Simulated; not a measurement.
# ScV2F8K3, r2SCAN: a self-consistent calculation at fixed positions

Program: an electronic-structure code (development build), plane waves with its own PAW datasets. The cell is a known structure type with other elements put in, then strained and with its atoms displaced. It was generated, and needn't be a real material.

## Input

Lengths are in Å, energies in eV and positions fractional. Keys for the starting density, mixing and convergence are left out.

```yaml
crystal:
  lattice:
    - [6.031557, -0.008279, 0.036682]
    - [-3.022948, 5.169527, -0.003769]
    - [0.04757, 0.021821, 8.00995]
  atoms:
    - { symbol: Sc, position: [0.995949, 0.998839, 0.507179] }
    - { symbol: V, position: [0.68102, 0.343223, 0.751686] }
    - { symbol: V, position: [0.322473, 0.656971, 0.253822] }
    - { symbol: F, position: [0.66537, 0.327681, 0.963816] }
    - { symbol: F, position: [0.343325, 0.667421, 0.03843] }
    - { symbol: F, position: [0.349261, 0.176549, 0.671254] }
    - { symbol: F, position: [0.837661, 0.176348, 0.66984] }
    - { symbol: F, position: [0.837875, 0.662023, 0.674597] }
    - { symbol: F, position: [0.182663, 0.341697, 0.331525] }
    - { symbol: F, position: [0.170307, 0.83236, 0.335425] }
    - { symbol: F, position: [0.659443, 0.829004, 0.332999] }
    - { symbol: K, position: [0.668654, 0.330385, 0.315851] }
    - { symbol: K, position: [0.323494, 0.658017, 0.684849] }
    - { symbol: K, position: [0.008779, 0.005931, 0.001098] }
kpoints:
  mp_grid: { grid: [4, 4, 3], shift: [0.0, 0.0, 0.5] }
magnetization:
  spin_polarized: false
scf:
  occupations: { method: cold, width: 0.1518 }
  lower_state_search: "off"
hamiltonian:
  pseudopotentials: { kind: paw }
  xc: r2scan
basis:
  ecutwfc: 500
```

## Result

- Free energy: -19086.7010 eV per cell, -1363.3358 eV per atom (its zero depends on the PAW datasets)
- Energy extrapolated to zero smearing: -19086.6966 eV per cell
- Valence electrons: 120
- k-points at the start of the run: 26
- Spin: not polarised

Electrons near each atom are the smooth valence density's integral over a sphere (radii in Å: Sc 1.40, V 1.40, F 0.96, K 1.40). The spheres may overlap, only waves up to 11 Å⁻¹ are summed, and the values aren't ionic charges.

| Atom | Electrons |
|---|---|
| Sc 1 | 9.63 |
| V 2 | 14.18 |
| V 3 | 14.01 |
| F 4 | 6.81 |
| F 5 | 6.79 |
| F 6 | 6.78 |
| F 7 | 6.80 |
| F 8 | 6.82 |
| F 9 | 6.82 |
| F 10 | 6.79 |
| F 11 | 6.77 |
| K 12 | 7.83 |
| K 13 | 7.84 |
| K 14 | 7.79 |

Long-wave Fourier components of the smooth valence density, as its integral over the cell times exp(-iG·r), in electrons:

| h k l | d, Å | Re | Im |
|---|---|---|---|
| 0 0 1 | 8.009 | -15.0 | 0.62 |
| 1 -1 0 | 5.215 | -3.32 | 0.09 |
| 1 0 0 | 5.202 | -1.80 | -0.40 |
| 0 1 0 | 5.165 | -4.64 | -0.72 |
| 1 0 1 | 4.389 | -28.6 | 1.93 |
| 1 -1 1 | 4.386 | 12.5 | -0.69 |
| 1 -1 -1 | 4.355 | -27.3 | 0.09 |
| 0 1 1 | 4.352 | 12.0 | -0.88 |
| 1 0 -1 | 4.337 | 12.4 | -1.17 |
| 0 1 -1 | 4.330 | -26.8 | -0.31 |
| 0 0 2 | 4.005 | -22.6 | 0.42 |
| 1 0 2 | 3.194 | 12.7 | -1.46 |
| 1 -1 2 | 3.188 | 19.4 | -0.09 |
| 0 1 2 | 3.174 | 20.0 | -0.20 |

This state isn't known to be the ground state.
